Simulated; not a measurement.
# Te4Au2Cl2, PBEsol: a self-consistent calculation at fixed positions

Program: an electronic-structure code (development build), plane waves with its own PAW datasets. The cell matches entry 1510090 of the Crystallography Open Database, at 1.008 times its volume per atom.

## Input

Lengths are in Å, energies in eV and positions fractional. Keys for the starting density, mixing and convergence are left out.

```yaml
crystal:
  lattice:
    - [2.01503281, 5.94835679, 0.0]
    - [2.01503281, -5.94835679, 0.0]
    - [0.0, 0.0, -8.79496657]
  atoms:
    - { symbol: Te, position: [0.61077, 0.38923, 0.94839] }
    - { symbol: Te, position: [0.38923, 0.61077, 0.44839] }
    - { symbol: Te, position: [0.38923, 0.61077, 0.05161] }
    - { symbol: Te, position: [0.61077, 0.38923, 0.55161] }
    - { symbol: Au, position: [0.08659, 0.91341, 0.75] }
    - { symbol: Au, position: [0.91341, 0.08659, 0.25] }
    - { symbol: Cl, position: [0.8391, 0.1609, 0.75] }
    - { symbol: Cl, position: [0.1609, 0.8391, 0.25] }
kpoints:
  mp_grid: { grid: [5, 5, 2], shift: [0.0, 0.0, 0.5] }
magnetization:
  spin_polarized: false
scf:
  occupations: { method: fermi_dirac }
  lower_state_search: "off"
hamiltonian:
  pseudopotentials: { kind: paw }
  xc: pbesol
basis:
  ecutwfc: 420
```

## Result

- Free energy: -55743.9582 eV per cell, -6967.9948 eV per atom (its zero depends on the PAW datasets)
- Energy extrapolated to zero smearing: -55743.9512 eV per cell
- Valence electrons: 116
- k-points at the start of the run: 9
- Spin: not polarised

Electrons near each atom are the smooth valence density's integral over a sphere (radii in Å: Te 1.40, Au 1.40, Cl 1.28). The spheres may overlap, only waves up to 11 Å⁻¹ are summed, and the values aren't ionic charges.

| Atom | Electrons |
|---|---|
| Te 1 | 14.03 |
| Te 2 | 14.03 |
| Te 3 | 14.03 |
| Te 4 | 14.03 |
| Au 5 | 17.92 |
| Au 6 | 17.92 |
| Cl 7 | 6.12 |
| Cl 8 | 6.12 |

Long-wave Fourier components of the smooth valence density, as its integral over the cell times exp(-iG·r), in electrons:

| h k l | d, Å | Re | Im |
|---|---|---|---|
| 1 -1 0 | 5.948 | 19.8 | 0.00 |
| 1 -1 1 | 4.927 | 33.7 | 0.00 |
| 1 -1 -1 | 4.927 | -33.7 | 0.00 |
| 0 0 2 | 4.397 | -1.91 | 0.00 |
| 1 0 0 | 3.817 | -5.49 | 0.00 |
| 0 1 0 | 3.817 | -5.49 | 0.00 |
| 1 -1 2 | 3.536 | -2.51 | 0.00 |
| 1 -1 -2 | 3.536 | -2.51 | 0.00 |
| 1 0 1 | 3.502 | -2.03 | 0.00 |
| 1 0 -1 | 3.502 | 2.03 | 0.00 |
| 0 1 1 | 3.502 | 2.03 | 0.00 |
| 0 1 -1 | 3.502 | -2.03 | 0.00 |
| 2 -2 0 | 2.974 | -52.2 | 0.00 |
| 0 1 2 | 2.883 | -44.8 | 0.00 |

This state isn't known to be the ground state.
